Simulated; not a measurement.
# Ge2P2, r2SCAN: a self-consistent calculation at fixed positions

Program: an electronic-structure code (development build), plane waves with its own PAW datasets. The cell is a known structure type with other elements put in, then strained and with its atoms displaced. It was generated, and needn't be a real material.

## Input

Lengths are in Å, energies in eV and positions fractional. Keys for the starting density, mixing and convergence are left out.

```yaml
crystal:
  lattice:
    - [3.573035, 0.066486, 0.043449]
    - [-1.728939, 3.16477, 0.046872]
    - [0.070013, 0.127636, 5.883839]
  atoms:
    - { symbol: Ge, position: [0.385789, 0.651234, 0.949779] }
    - { symbol: Ge, position: [0.693865, 0.300742, 0.470083] }
    - { symbol: P, position: [0.33934, 0.698408, 0.415338] }
    - { symbol: P, position: [0.741985, 0.382392, 0.906022] }
kpoints:
  mp_grid: { grid: [6, 6, 3], shift: [0.5, 0.0, 0.5] }
magnetization:
  spin_polarized: false
scf:
  occupations: { method: fermi_dirac }
  lower_state_search: "off"
hamiltonian:
  pseudopotentials: { kind: paw }
  xc: r2scan
basis:
  ecutwfc: 500
```

## Result

- Free energy: -10119.2233 eV per cell, -2529.8058 eV per atom (its zero depends on the PAW datasets)
- Energy extrapolated to zero smearing: -10119.1957 eV per cell
- Valence electrons: 38
- k-points at the start of the run: 54
- Spin: not polarised

Electrons near each atom are the smooth valence density's integral over a sphere (radii in Å: Ge 1.40, P 1.39). The spheres may overlap, only waves up to 11 Å⁻¹ are summed, and the values aren't ionic charges.

| Atom | Electrons |
|---|---|
| Ge 1 | 13.81 |
| Ge 2 | 13.75 |
| P 3 | 5.31 |
| P 4 | 5.46 |

Long-wave Fourier components of the smooth valence density, as the integral over the cell of the density times exp(-iG·r), in electrons:

| h k l | d, Å | Re | Im |
|---|---|---|---|
| 0 0 1 | 5.879 | -0.51 | 1.73 |
| 0 1 0 | 3.194 | -11.1 | -0.75 |
| 1 0 0 | 3.166 | -12.2 | 3.10 |
| 1 -1 0 | 3.070 | -11.1 | 3.65 |
| 0 0 2 | 2.939 | 18.1 | 12.2 |
| 0 1 1 | 2.858 | -5.55 | 12.2 |
| 1 0 1 | 2.837 | -0.89 | -13.2 |
| 0 1 -1 | 2.758 | -0.10 | 15.2 |
| 1 0 -1 | 2.740 | -4.88 | -10.7 |
| 1 -1 -1 | 2.722 | 8.93 | 11.3 |
| 1 -1 1 | 2.721 | 3.56 | 13.3 |
| 0 1 2 | 2.210 | -7.50 | -5.93 |
| 1 0 2 | 2.200 | -7.32 | -2.16 |
| 1 -1 -2 | 2.124 | -3.77 | 4.99 |

This state isn't known to be the ground state.
